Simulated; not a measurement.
# Ag3Nd, PBE: a self-consistent calculation at fixed positions

Program: an electronic-structure code (development build), plane waves with its own PAW datasets. The cell is a known structure type with other elements put in, at an estimated volume. It was generated, and needn't be a real material.

## Input

Lengths are in Å, energies in eV and positions fractional. Keys for the starting density, mixing and convergence are left out.

```yaml
crystal:
  lattice:
    - [4.320386, 0.0, 0.0]
    - [0.0, 4.320386, 0.0]
    - [0.0, 0.0, 4.320386]
  atoms:
    - { symbol: Ag, position: [0.0, 0.5, 0.5] }
    - { symbol: Ag, position: [0.5, 0.0, 0.5] }
    - { symbol: Ag, position: [0.5, 0.5, 0.0] }
    - { symbol: Nd, position: [0.0, 0.0, 0.0] }
kpoints:
  mp_grid: { grid: [4, 4, 4], shift: [0.0, 0.0, 0.0] }
magnetization:
  spin_polarized: false
scf:
  occupations: { method: fermi_dirac }
  lower_state_search: "off"
hamiltonian:
  pseudopotentials: { kind: paw }
  xc: pbe
basis:
  ecutwfc: 420
```

## Result

- Free energy: -30100.8253 eV per cell, -7525.2063 eV per atom (its zero depends on the PAW datasets)
- Energy extrapolated to zero smearing: -30100.4925 eV per cell
- Valence electrons: 71
- k-points at the start of the run: 10
- Spin: not polarised

Electrons near each atom are the smooth valence density's integral over a sphere (radii in Å: Ag 1.40, Nd 1.40). The spheres may overlap, only waves up to 11 Å⁻¹ are summed, and the values aren't ionic charges.

| Atom | Electrons |
|---|---|
| Ag 1 | 18.12 |
| Ag 2 | 18.12 |
| Ag 3 | 18.12 |
| Nd 4 | 11.60 |

Long-wave Fourier components of the smooth valence density, as its integral over the cell times exp(-iG·r), in electrons:

| h k l | d, Å | Re | Im |
|---|---|---|---|
| 0 0 1 | 4.320 | -6.15 | 0.00 |
| 0 1 0 | 4.320 | -6.15 | 0.00 |
| 1 0 0 | 4.320 | -6.15 | 0.00 |
| 0 1 1 | 3.055 | -6.07 | 0.00 |
| 0 1 -1 | 3.055 | -6.07 | 0.00 |
| 1 0 1 | 3.055 | -6.07 | 0.00 |
| 1 0 -1 | 3.055 | -6.07 | 0.00 |
| 1 1 0 | 3.055 | -6.07 | 0.00 |
| 1 -1 0 | 3.055 | -6.07 | 0.00 |
| 1 1 1 | 2.494 | 37.3 | 0.00 |
| 1 1 -1 | 2.494 | 37.3 | 0.00 |
| 1 -1 1 | 2.494 | 37.3 | 0.00 |
| 1 -1 -1 | 2.494 | 37.3 | 0.00 |
| 0 0 2 | 2.160 | 31.4 | 0.00 |

This state isn't known to be the ground state.
